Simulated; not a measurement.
# Er2Cs2SSe5Zn2, LDA: a self-consistent calculation at fixed positions

Program: an electronic-structure code (development build), plane waves with its own PAW datasets. The cell is a crystal's, with a point defect. It was generated, and needn't be a real material.

## Input

Lengths are in Å, energies in eV and positions fractional. Keys for the starting density, mixing and convergence are left out.

```yaml
crystal:
  lattice:
    - [4.044377, -0.010695, -0.023569]
    - [2.042734, -7.746508, 0.052112]
    - [0.062163, 0.087728, -10.712381]
  atoms:
    - { symbol: Er, position: [0.036813, 0.9886, 0.9971] }
    - { symbol: Er, position: [0.946472, 0.989813, 0.498376] }
    - { symbol: Cs, position: [0.881389, 0.468962, 0.738442] }
    - { symbol: Cs, position: [0.202341, 0.492588, 0.238984] }
    - { symbol: S, position: [0.334225, 0.235879, 0.94344] }
    - { symbol: Se, position: [0.640409, 0.775514, 0.435939] }
    - { symbol: Se, position: [0.561884, 0.769576, 0.058313] }
    - { symbol: Se, position: [0.368732, 0.263828, 0.558077] }
    - { symbol: Se, position: [0.094493, 0.88504, 0.748751] }
    - { symbol: Se, position: [0.981566, 0.105459, 0.267057] }
    - { symbol: Zn, position: [0.420672, 0.087978, 0.728483] }
    - { symbol: Zn, position: [0.582839, 0.949232, 0.252486] }
kpoints:
  mp_grid: { grid: [5, 3, 2], shift: [0.0, 0.5, 0.5] }
magnetization:
  spin_polarized: false
scf:
  occupations: { method: fermi_dirac }
  lower_state_search: "off"
hamiltonian:
  pseudopotentials: { kind: paw }
  xc: lda
basis:
  ecutwfc: 420
```

## Result

- Free energy: -69025.6328 eV per cell, -5752.1361 eV per atom (its zero depends on the PAW datasets)
- Energy extrapolated to zero smearing: -69025.0319 eV per cell
- Valence electrons: 172
- k-points at the start of the run: 15
- Spin: not polarised

Electrons near each atom are the smooth valence density's integral over a sphere (radii in Å: Er 1.40, Cs 1.40, S 1.32, Se 1.40, Zn 1.40). The spheres may overlap, only waves up to 11 Å⁻¹ are summed, and the values aren't ionic charges.

| Atom | Electrons |
|---|---|
| Er 1 | 20.09 |
| Er 2 | 20.17 |
| Cs 3 | 6.73 |
| Cs 4 | 6.68 |
| S 5 | 5.24 |
| Se 6 | 15.19 |
| Se 7 | 15.14 |
| Se 8 | 15.12 |
| Se 9 | 15.09 |
| Se 10 | 15.23 |
| Zn 11 | 11.42 |
| Zn 12 | 11.55 |

Long-wave Fourier components of the smooth valence density, as its integral over the cell times exp(-iG·r), in electrons:

| h k l | d, Å | Re | Im |
|---|---|---|---|
| 0 0 1 | 10.711 | -12.5 | -3.93 |
| 0 1 0 | 7.740 | 72.5 | 8.70 |
| 0 1 -1 | 6.323 | -10.9 | 14.1 |
| 0 1 1 | 6.225 | 7.67 | 7.64 |
| 0 0 2 | 5.355 | 11.5 | -5.89 |
| 0 1 -2 | 4.438 | 16.4 | 6.53 |
| 0 1 2 | 4.370 | 3.10 | 14.5 |
| 1 1 0 | 3.918 | 3.22 | -4.52 |
| 1 0 0 | 3.908 | 13.0 | -2.95 |
| 0 2 0 | 3.870 | 17.9 | 12.7 |
| 1 0 1 | 3.689 | 23.1 | -4.56 |
| 1 1 1 | 3.688 | 1.07 | -16.3 |
| 1 1 -1 | 3.671 | 19.3 | -22.2 |
| 0 2 -1 | 3.659 | 16.0 | 0.63 |

This state isn't known to be the ground state.
